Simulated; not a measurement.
# BaMnO6C2, a composed functional: a self-consistent calculation at fixed positions

Program: an electronic-structure code (development build), plane waves with its own PAW datasets. The cell is a known structure type with other elements put in, at an estimated volume. It was generated, and needn't be a real material.

## Input

Lengths are in Å, energies in eV and positions fractional. Keys for the starting density, mixing and convergence are left out.

```yaml
crystal:
  lattice:
    - [2.48236216, 4.29957192, 0.0]
    - [-2.48236216, 4.29957192, 0.0]
    - [0.0, -2.86638161, 5.52893846]
  atoms:
    - { symbol: Ba, position: [0.5, 0.5, 0.5], spin: 0.0 }
    - { symbol: Mn, position: [0.0, 0.0, 0.0], spin: 4.5 }
    - { symbol: O, position: [0.11144, 0.11148, 0.77298], spin: 0.0 }
    - { symbol: O, position: [0.55006, 0.11144, 0.77298], spin: 0.0 }
    - { symbol: O, position: [0.11148, 0.55006, 0.77298], spin: 0.0 }
    - { symbol: O, position: [0.44994, 0.88852, 0.22702], spin: 0.0 }
    - { symbol: O, position: [0.88852, 0.88856, 0.22702], spin: 0.0 }
    - { symbol: O, position: [0.88856, 0.44994, 0.22702], spin: 0.0 }
    - { symbol: C, position: [0.26088, 0.26088, 0.78264], spin: 0.0 }
    - { symbol: C, position: [0.73912, 0.73912, 0.21736], spin: 0.0 }
kpoints:
  mp_grid: { grid: [4, 4, 3], shift: [0.0, 0.0, 0.0] }
magnetization:
  spin_polarized: true
scf:
  occupations: { method: fermi_dirac }
hamiltonian:
  pseudopotentials: { kind: paw }
  xc:
    exchange: { pbe: { weight: 1.0, kappa: 0.538, mu: 0.1218 } }
    correlation: { lyp: 1.0 }
basis:
  ecutwfc: 420
```

## Result

- Free energy: -13556.3159 eV per cell, -1355.6316 eV per atom (its zero depends on the PAW datasets)
- Energy extrapolated to zero smearing: -13556.3147 eV per cell
- Valence electrons: 69
- k-points at the start of the run: 17
- Spin: collinear
- Total spin moment of the cell: about 5.0 μB

Electrons near each atom are the smooth valence density's integral over a sphere (radii in Å: Ba 1.40, Mn 1.40, O 0.95, C 1.06). The spheres may overlap, only waves up to 11 Å⁻¹ are summed, and the values aren't ionic charges. The spin moments are the program's own, from other spheres that don't overlap.

| Atom | Electrons | Spin moment, μB |
|---|---|---|
| Ba 1 | 7.33 | 0.00 |
| Mn 2 | 14.69 | 3.96 |
| O 3 | 6.03 | 0.04 |
| O 4 | 6.03 | 0.04 |
| O 5 | 6.03 | 0.04 |
| O 6 | 6.03 | 0.04 |
| O 7 | 6.03 | 0.04 |
| O 8 | 6.03 | 0.04 |
| C 9 | 6.33 | 0.03 |
| C 10 | 6.33 | 0.03 |

Long-wave Fourier components of the smooth valence density, as the integral over the cell of the density times exp(-iG·r), in electrons:

| h k l | d, Å | Re | Im |
|---|---|---|---|
| 0 0 1 | 5.529 | 12.2 | 0.00 |
| 0 1 0 | 4.162 | 12.3 | 0.00 |
| 1 0 0 | 4.162 | 12.3 | 0.00 |
| 1 1 -1 | 4.162 | 12.3 | 0.00 |
| 0 1 -1 | 3.817 | 2.67 | 0.00 |
| 1 0 -1 | 3.817 | 2.67 | 0.00 |
| 1 1 0 | 3.817 | 2.67 | 0.00 |
| 1 1 -2 | 2.985 | 27.0 | 0.00 |
| 0 1 1 | 2.985 | 27.0 | 0.00 |
| 1 0 1 | 2.985 | 27.0 | 0.00 |
| 0 0 2 | 2.764 | -15.1 | 0.00 |
| 0 1 -2 | 2.627 | -1.01 | 0.00 |
| 1 0 -2 | 2.627 | -1.01 | 0.00 |
| 1 1 1 | 2.627 | -1.01 | 0.00 |

This state isn't known to be the ground state.
